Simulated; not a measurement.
# Co2Pt6BaPr, r2SCAN: a self-consistent calculation at fixed positions

Program: an electronic-structure code (development build), plane waves with its own PAW datasets. The cell is a known structure type with other elements put in, at an estimated volume. It was generated, and needn't be a real material.

## Input

Lengths are in Å, energies in eV and positions fractional. Keys for the starting density, mixing and convergence are left out.

```yaml
crystal:
  lattice:
    - [4.364743, 0.0, 0.0]
    - [0.0, 4.364743, 0.0]
    - [0.0, 0.0, 8.523095]
  atoms:
    - { symbol: Co, position: [0.5, 0.5, 0.25] }
    - { symbol: Co, position: [0.5, 0.5, 0.75] }
    - { symbol: Pt, position: [0.5, 0.0, 0.2217] }
    - { symbol: Pt, position: [0.0, 0.5, 0.2217] }
    - { symbol: Pt, position: [0.5, 0.0, 0.7783] }
    - { symbol: Pt, position: [0.0, 0.5, 0.7783] }
    - { symbol: Ba, position: [0.0, 0.0, 0.0] }
    - { symbol: Pr, position: [0.0, 0.0, 0.5] }
    - { symbol: Pt, position: [0.5, 0.5, 0.0] }
    - { symbol: Pt, position: [0.5, 0.5, 0.5] }
kpoints:
  mp_grid: { grid: [4, 4, 2], shift: [0.0, 0.0, 0.0] }
magnetization:
  spin_polarized: false
scf:
  occupations: { method: cold, width: 0.0413 }
  lower_state_search: standard
hamiltonian:
  pseudopotentials: { kind: paw }
  xc: r2scan
basis:
  ecutwfc: 500
```

## Result

- Free energy: -98389.6354 eV per cell, -9838.9635 eV per atom (its zero depends on the PAW datasets)
- Energy extrapolated to zero smearing: -98389.6369 eV per cell
- Valence electrons: 165
- k-points at the start of the run: 12
- Spin: not polarised

Electrons near each atom are the smooth valence density's integral over a sphere (radii in Å: Co 1.39, Pt 1.40, Ba 1.40, Pr 1.40). The spheres may overlap, only waves up to 11 Å⁻¹ are summed, and the values aren't ionic charges.

| Atom | Electrons |
|---|---|
| Co 1 | 19.00 |
| Co 2 | 19.00 |
| Pt 3 | 17.43 |
| Pt 4 | 17.43 |
| Pt 5 | 17.43 |
| Pt 6 | 17.43 |
| Ba 7 | 7.83 |
| Pr 8 | 10.38 |
| Pt 9 | 17.66 |
| Pt 10 | 17.48 |

Long-wave Fourier components of the smooth valence density, as its integral over the cell times exp(-iG·r), in electrons:

| h k l | d, Å | Re | Im |
|---|---|---|---|
| 0 0 1 | 8.523 | 9.05 | 0.00 |
| 0 1 0 | 4.365 | -43.1 | 0.00 |
| 1 0 0 | 4.365 | -43.1 | 0.00 |
| 0 0 2 | 4.261 | -39.5 | 0.00 |
| 0 1 1 | 3.885 | -2.36 | 0.00 |
| 0 1 -1 | 3.885 | -2.36 | 0.00 |
| 1 0 1 | 3.885 | -2.36 | 0.00 |
| 1 0 -1 | 3.885 | -2.36 | 0.00 |
| 1 1 0 | 3.086 | 12.4 | 0.00 |
| 1 -1 0 | 3.086 | 12.4 | 0.00 |
| 0 1 2 | 3.049 | 12.5 | 0.00 |
| 0 1 -2 | 3.049 | 12.5 | 0.00 |
| 1 0 2 | 3.049 | 12.5 | 0.00 |
| 1 0 -2 | 3.049 | 12.5 | 0.00 |

This state isn't known to be the ground state.
